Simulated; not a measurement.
# Se2Mo, r2SCAN with spin-orbit coupling: a self-consistent calculation at fixed positions

Program: an electronic-structure code (development build), plane waves with its own PAW datasets. The cell is strained, with displaced atoms. It was generated, and needn't be a real material.

## Input

Lengths are in Å, energies in eV and positions fractional. Keys for the starting density, mixing and convergence are left out.

```yaml
crystal:
  lattice:
    - [3.337687, -0.105199, 0.077737]
    - [-1.759949, 2.995221, -0.006209]
    - [-1.546571, 1.107523, 6.486515]
  atoms:
    - { symbol: Se, position: [0.775324, 0.30442, 0.243847] }
    - { symbol: Mo, position: [0.374378, 0.700718, 0.004701], spin: 2, spin_axis: [-0.22879, 0.16384, 0.95959] }
    - { symbol: Se, position: [0.554034, 0.394684, 0.742878] }
kpoints:
  mp_grid: { grid: [6, 6, 3], shift: [0.0, 0.5, 0.5] }
magnetization:
  noncollinear: true
  spin_orbit: true
scf:
  occupations: { method: cold, width: 0.0278 }
hamiltonian:
  pseudopotentials: { kind: paw_fr }
  xc: r2scan
basis:
  ecutwfc: 500
```

## Result

- Free energy: -15913.3547 eV per cell, -5304.4516 eV per atom (its zero depends on the PAW datasets)
- Energy extrapolated to zero smearing: -15913.3547 eV per cell
- Valence electrons: 46
- k-points at the start of the run: 108
- Spin: spinor wavefunctions, with every site's spin moment under 0.01 μB

Electrons near each atom are the smooth valence density's integral over a sphere (radii in Å: Se 1.40, Mo 1.40). The spheres may overlap, only waves up to 11 Å⁻¹ are summed, and the values aren't ionic charges.

| Atom | Electrons |
|---|---|
| Se 1 | 15.26 |
| Mo 2 | 12.76 |
| Se 3 | 15.10 |

Long-wave Fourier components of the smooth valence density, as the integral over the cell of the density times exp(-iG·r), in electrons:

| h k l | d, Å | Re | Im |
|---|---|---|---|
| 0 0 1 | 6.508 | 12.0 | -0.36 |
| 0 0 2 | 3.254 | -14.5 | -2.39 |
| 1 -1 -1 | 2.932 | -11.4 | -9.45 |
| 0 1 0 | 2.894 | -14.2 | -9.51 |
| 1 -1 0 | 2.874 | -8.11 | -4.32 |
| 0 1 1 | 2.832 | -5.21 | 2.10 |
| 1 0 0 | 2.813 | -13.2 | 8.70 |
| 1 0 -1 | 2.674 | -10.7 | 6.35 |
| 1 -1 -2 | 2.509 | 1.93 | 14.8 |
| 1 0 1 | 2.500 | 2.24 | -14.5 |
| 0 1 -1 | 2.490 | 1.32 | 9.95 |
| 1 -1 1 | 2.404 | 3.00 | 19.5 |
| 0 1 2 | 2.376 | 7.68 | 20.6 |
| 1 0 -2 | 2.232 | 2.44 | -15.8 |

This state isn't known to be the ground state.
